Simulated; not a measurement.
# Te4CdAl2, PBE: a self-consistent calculation at fixed positions

Program: an electronic-structure code (development build), plane waves with its own PAW datasets. The cell is strained, with displaced atoms. It was generated, and needn't be a real material.

## Input

Lengths are in Å, energies in eV and positions fractional. Keys for the starting density, mixing and convergence are left out.

```yaml
crystal:
  lattice:
    - [-0.110951, 6.025752, -0.137053]
    - [6.271164, -0.110951, 0.091356]
    - [2.987322, 3.096596, -6.184968]
  atoms:
    - { symbol: Te, position: [0.417763, 0.402635, 0.676419] }
    - { symbol: Te, position: [0.591055, 0.050837, 0.278913] }
    - { symbol: Te, position: [0.874952, 0.864072, 0.770934] }
    - { symbol: Te, position: [0.17154, 0.653696, 0.212269] }
    - { symbol: Cd, position: [0.024416, 0.035647, 0.981582] }
    - { symbol: Al, position: [0.755189, 0.258356, 0.504878] }
    - { symbol: Al, position: [0.571989, 0.540247, 0.947701] }
kpoints:
  mp_grid: { grid: [4, 3, 3], shift: [0.0, 0.0, 0.0] }
magnetization:
  spin_polarized: false
scf:
  occupations: { method: fermi_dirac }
  lower_state_search: "off"
hamiltonian:
  pseudopotentials: { kind: paw }
  xc: pbe
basis:
  ecutwfc: 420
```

## Result

- Free energy: -37249.6197 eV per cell, -5321.3742 eV per atom (its zero depends on the PAW datasets)
- Energy extrapolated to zero smearing: -37249.6192 eV per cell
- Valence electrons: 90
- k-points at the start of the run: 19
- Spin: not polarised

Electrons near each atom are the smooth valence density's integral over a sphere (radii in Å: Te 1.40, Cd 1.40, Al 1.40). The spheres may overlap, only waves up to 11 Å⁻¹ are summed, and the values aren't ionic charges.

| Atom | Electrons |
|---|---|
| Te 1 | 14.27 |
| Te 2 | 14.07 |
| Te 3 | 14.39 |
| Te 4 | 14.13 |
| Cd 5 | 18.90 |
| Al 6 | 2.03 |
| Al 7 | 2.15 |

Long-wave Fourier components of the smooth valence density, as the integral over the cell of the density times exp(-iG·r), in electrons:

| h k l | d, Å | Re | Im |
|---|---|---|---|
| 0 0 1 | 6.155 | 14.1 | 1.69 |
| 0 1 0 | 5.650 | 18.2 | 4.11 |
| 0 1 1 | 5.521 | 21.1 | 1.64 |
| 1 0 1 | 5.504 | 17.7 | 1.81 |
| 1 0 0 | 5.314 | 8.60 | -1.93 |
| 1 -1 0 | 4.419 | 16.6 | 3.27 |
| 1 1 1 | 4.266 | 13.6 | -1.11 |
| 1 -1 1 | 3.683 | 18.2 | 45.0 |
| 1 1 2 | 3.527 | 22.5 | -43.1 |
| 1 -1 -1 | 3.503 | 6.75 | -41.1 |
| 1 1 0 | 3.487 | 17.0 | 32.0 |
| 0 1 -1 | 3.479 | 12.2 | 7.46 |
| 1 0 2 | 3.463 | 3.77 | 4.35 |
| 0 1 2 | 3.389 | 6.55 | 5.48 |

This state isn't known to be the ground state.
